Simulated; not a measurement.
# Co4As11, PBE: a self-consistent calculation at fixed positions

Program: an electronic-structure code (development build), plane waves with its own PAW datasets. The cell is a crystal's, with a point defect. It was generated, and needn't be a real material.

## Input

Lengths are in Å, energies in eV and positions fractional. Keys for the starting density, mixing and convergence are left out.

```yaml
crystal:
  lattice:
    - [-4.147601, 4.11036, 4.064866]
    - [4.160297, -4.199604, 4.166806]
    - [4.057583, 4.109587, -4.15411]
  atoms:
    - { symbol: Co, position: [0.504775, 0.505663, 0.514887] }
    - { symbol: Co, position: [0.998898, 0.008153, 0.498426] }
    - { symbol: Co, position: [0.497632, 0.995876, 0.992794] }
    - { symbol: Co, position: [0.000191, 0.486899, 0.003242] }
    - { symbol: As, position: [0.494425, 0.153135, 0.332707] }
    - { symbol: As, position: [0.81745, 0.158541, 0.662184] }
    - { symbol: As, position: [0.177344, 0.84755, 0.334294] }
    - { symbol: As, position: [0.350737, 0.501133, 0.148419] }
    - { symbol: As, position: [0.646015, 0.799208, 0.138464] }
    - { symbol: As, position: [0.683678, 0.523069, 0.872922] }
    - { symbol: As, position: [0.336299, 0.170457, 0.841113] }
    - { symbol: As, position: [0.151432, 0.353092, 0.491421] }
    - { symbol: As, position: [0.153725, 0.661576, 0.827829] }
    - { symbol: As, position: [0.837144, 0.648242, 0.483695] }
    - { symbol: As, position: [0.854172, 0.337788, 0.19072] }
kpoints:
  mp_grid: { grid: [3, 3, 3], shift: [0.0, 0.5, 0.5] }
magnetization:
  spin_polarized: false
scf:
  occupations: { method: fermi_dirac }
  lower_state_search: "off"
hamiltonian:
  pseudopotentials: { kind: paw }
  xc: pbe
basis:
  ecutwfc: 420
```

## Result

- Free energy: -73923.3039 eV per cell, -4928.2203 eV per atom (its zero depends on the PAW datasets)
- Energy extrapolated to zero smearing: -73923.2071 eV per cell
- Valence electrons: 233
- k-points at the start of the run: 14
- Spin: not polarised

Electrons near each atom are the smooth valence density's integral over a sphere (radii in Å: Co 1.39, As 1.40). The spheres may overlap, only waves up to 11 Å⁻¹ are summed, and the values aren't ionic charges.

| Atom | Electrons |
|---|---|
| Co 1 | 16.92 |
| Co 2 | 17.27 |
| Co 3 | 17.12 |
| Co 4 | 17.50 |
| As 5 | 14.06 |
| As 6 | 14.02 |
| As 7 | 14.01 |
| As 8 | 14.15 |
| As 9 | 14.25 |
| As 10 | 14.20 |
| As 11 | 14.12 |
| As 12 | 14.19 |
| As 13 | 14.10 |
| As 14 | 14.09 |
| As 15 | 14.26 |

Long-wave Fourier components of the smooth valence density, as its integral over the cell times exp(-iG·r), in electrons:

| h k l | d, Å | Re | Im |
|---|---|---|---|
| 0 1 -1 | 5.879 | -19.9 | 12.1 |
| 1 -1 0 | 5.875 | -9.10 | -9.14 |
| 0 1 0 | 5.823 | -23.3 | -9.28 |
| 1 0 -1 | 5.807 | -24.0 | -9.27 |
| 1 0 0 | 5.753 | 0.16 | 0.76 |
| 0 0 1 | 5.748 | -2.69 | -12.7 |
| 1 1 -1 | 4.115 | -43.2 | -11.8 |
| 1 -1 1 | 4.109 | -43.5 | 9.21 |
| 1 -1 -1 | 4.108 | -55.7 | 0.09 |
| 1 -2 1 | 3.407 | -5.26 | 0.57 |
| 0 2 -1 | 3.398 | -27.2 | 0.57 |
| 1 -2 0 | 3.396 | -20.5 | -16.5 |
| 1 1 -2 | 3.367 | -24.3 | 6.06 |
| 2 -1 -1 | 3.365 | -4.76 | 0.24 |

This state isn't known to be the ground state.
